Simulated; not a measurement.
# Hg3TbGe2Ag8, PBE: a self-consistent calculation at fixed positions

Program: an electronic-structure code (development build), plane waves with its own PAW datasets. The cell is a stack of two films. It was generated, and needn't be a real material.

## Input

Lengths are in Å, energies in eV and positions fractional. Keys for the starting density, mixing and convergence are left out.

```yaml
crystal:
  lattice:
    - [4.740578, -0.055373, 0.019257]
    - [0.055373, -4.831477, -0.067465]
    - [0.060024, 0.210293, 15.668982]
  atoms:
    - { symbol: Hg, position: [0.784319, 0.509852, 0.076015] }
    - { symbol: Hg, position: [0.256293, 0.515984, 0.223352] }
    - { symbol: Hg, position: [0.267132, 0.032727, 0.071927] }
    - { symbol: Tb, position: [0.791083, 0.002523, 0.220069] }
    - { symbol: Ge, position: [0.194737, 0.98747, 0.467267] }
    - { symbol: Ge, position: [0.219685, 0.998738, 0.819325] }
    - { symbol: Ag, position: [0.438016, 0.249783, 0.562916] }
    - { symbol: Ag, position: [0.458485, 0.248425, 0.909687] }
    - { symbol: Ag, position: [0.954573, 0.254449, 0.388041] }
    - { symbol: Ag, position: [0.960421, 0.228622, 0.729327] }
    - { symbol: Ag, position: [0.459024, 0.742321, 0.388993] }
    - { symbol: Ag, position: [0.454815, 0.741159, 0.731629] }
    - { symbol: Ag, position: [0.939107, 0.740755, 0.562462] }
    - { symbol: Ag, position: [0.940647, 0.754152, 0.909011] }
kpoints:
  mp_grid: { grid: [4, 4, 2], shift: [0.0, 0.5, 0.0] }
magnetization:
  spin_polarized: false
scf:
  occupations: { method: fermi_dirac }
  lower_state_search: "off"
hamiltonian:
  pseudopotentials: { kind: paw }
  xc: pbe
basis:
  ecutwfc: 420
```

## Result

- Free energy: -120684.7566 eV per cell, -8620.3398 eV per atom (its zero depends on the PAW datasets)
- Energy extrapolated to zero smearing: -120684.2368 eV per cell
- Valence electrons: 259
- k-points at the start of the run: 16
- Spin: not polarised

Electrons near each atom are the smooth valence density's integral over a sphere (radii in Å: Hg 1.40, Tb 1.40, Ge 1.40, Ag 1.40). The spheres may overlap, only waves up to 11 Å⁻¹ are summed, and the values aren't ionic charges.

| Atom | Electrons |
|---|---|
| Hg 1 | 18.52 |
| Hg 2 | 18.55 |
| Hg 3 | 18.52 |
| Tb 4 | 16.78 |
| Ge 5 | 14.07 |
| Ge 6 | 13.99 |
| Ag 7 | 17.98 |
| Ag 8 | 18.11 |
| Ag 9 | 18.20 |
| Ag 10 | 18.05 |
| Ag 11 | 18.24 |
| Ag 12 | 18.13 |
| Ag 13 | 17.97 |
| Ag 14 | 18.00 |

Long-wave Fourier components of the smooth valence density, as its integral over the cell times exp(-iG·r), in electrons:

| h k l | d, Å | Re | Im |
|---|---|---|---|
| 0 0 1 | 15.664 | -2.05 | 2.04 |
| 0 0 2 | 7.832 | 3.64 | 6.66 |
| 0 0 3 | 5.221 | -20.8 | -11.5 |
| 0 1 0 | 4.829 | 21.9 | 0.20 |
| 1 0 0 | 4.739 | 10.8 | -23.4 |
| 0 1 -1 | 4.651 | -4.73 | -14.6 |
| 0 1 1 | 4.580 | -4.20 | 9.42 |
| 1 0 1 | 4.547 | 5.09 | 3.79 |
| 1 0 -1 | 4.526 | -8.02 | 9.49 |
| 0 1 -2 | 4.162 | 5.29 | -15.3 |
| 1 0 2 | 4.070 | 10.6 | -0.69 |
| 0 1 2 | 4.061 | 0.98 | 11.3 |
| 1 0 -2 | 4.040 | -11.1 | -0.15 |
| 0 0 4 | 3.916 | -2.23 | 3.83 |

This state isn't known to be the ground state.
